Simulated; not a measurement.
# Cr4O6, r2SCAN: a self-consistent calculation at fixed positions

Program: an electronic-structure code (development build), plane waves with its own PAW datasets. The cell is strained, with displaced atoms. It was generated, and needn't be a real material.

## Input

Lengths are in Å, energies in eV and positions fractional. Keys for the starting density, mixing and convergence are left out.

```yaml
crystal:
  lattice:
    - [5.65454523, -0.01640673, -0.03295575]
    - [3.22987015, 4.54544775, -0.09296216]
    - [3.21327242, 1.58189511, 4.08054176]
  atoms:
    - { symbol: Cr, position: [0.12148833, 0.09923264, 0.07120461] }
    - { symbol: Cr, position: [0.38212612, 0.40002879, 0.40980378] }
    - { symbol: Cr, position: [0.86805033, 0.92389712, 0.91014098] }
    - { symbol: Cr, position: [0.60311439, 0.59704832, 0.58477796] }
    - { symbol: O, position: [0.68461971, 0.83282746, 0.24583941] }
    - { symbol: O, position: [0.24853381, 0.71432932, 0.8078575] }
    - { symbol: O, position: [0.79592997, 0.26669127, 0.67922856] }
    - { symbol: O, position: [0.32446269, 0.16855985, 0.75238937] }
    - { symbol: O, position: [0.74630248, 0.30368941, 0.18727462] }
    - { symbol: O, position: [0.20168795, 0.75767612, 0.28305134] }
kpoints:
  mp_grid: { grid: [4, 4, 5], shift: [0.0, 0.0, 0.0] }
magnetization:
  spin_polarized: false
scf:
  occupations: { method: gaussian, width: 0.044 }
  lower_state_search: "off"
hamiltonian:
  pseudopotentials: { kind: paw }
  xc: r2scan
basis:
  ecutwfc: 500
```

## Result

- Free energy: -16923.4427 eV per cell, -1692.3443 eV per atom (its zero depends on the PAW datasets)
- Energy extrapolated to zero smearing: -16923.4371 eV per cell
- Valence electrons: 92
- k-points at the start of the run: 42
- Spin: not polarised

Electrons near each atom are the smooth valence density's integral over a sphere (radii in Å: Cr 1.40, O 0.95). The spheres may overlap, only waves up to 11 Å⁻¹ are summed, and the values aren't ionic charges.

| Atom | Electrons |
|---|---|
| Cr 1 | 18.24 |
| Cr 2 | 17.37 |
| Cr 3 | 17.73 |
| Cr 4 | 18.04 |
| O 5 | 6.60 |
| O 6 | 6.07 |
| O 7 | 6.43 |
| O 8 | 6.74 |
| O 9 | 6.05 |
| O 10 | 6.28 |

Long-wave Fourier components of the smooth valence density, as its integral over the cell times exp(-iG·r), in electrons:

| h k l | d, Å | Re | Im |
|---|---|---|---|
| 1 1 1 | 4.700 | 1.89 | 0.30 |
| 0 1 0 | 4.273 | 2.70 | -1.34 |
| 1 0 0 | 4.262 | -2.99 | -0.14 |
| 0 0 1 | 4.125 | 1.22 | 0.46 |
| 1 1 0 | 3.789 | 19.5 | -0.61 |
| 1 0 1 | 3.780 | 20.8 | -0.21 |
| 0 1 1 | 3.671 | 26.8 | 0.86 |
| 2 1 1 | 2.813 | -37.9 | -2.60 |
| 1 2 1 | 2.773 | -33.8 | 0.27 |
| 1 1 2 | 2.688 | -31.8 | -3.47 |
| 1 -1 0 | 2.582 | 22.6 | 1.03 |
| 0 1 -1 | 2.558 | 25.6 | -1.27 |
| 1 0 -1 | 2.518 | 24.3 | -0.41 |
| 2 2 1 | 2.418 | -0.01 | 2.44 |

This state isn't known to be the ground state.
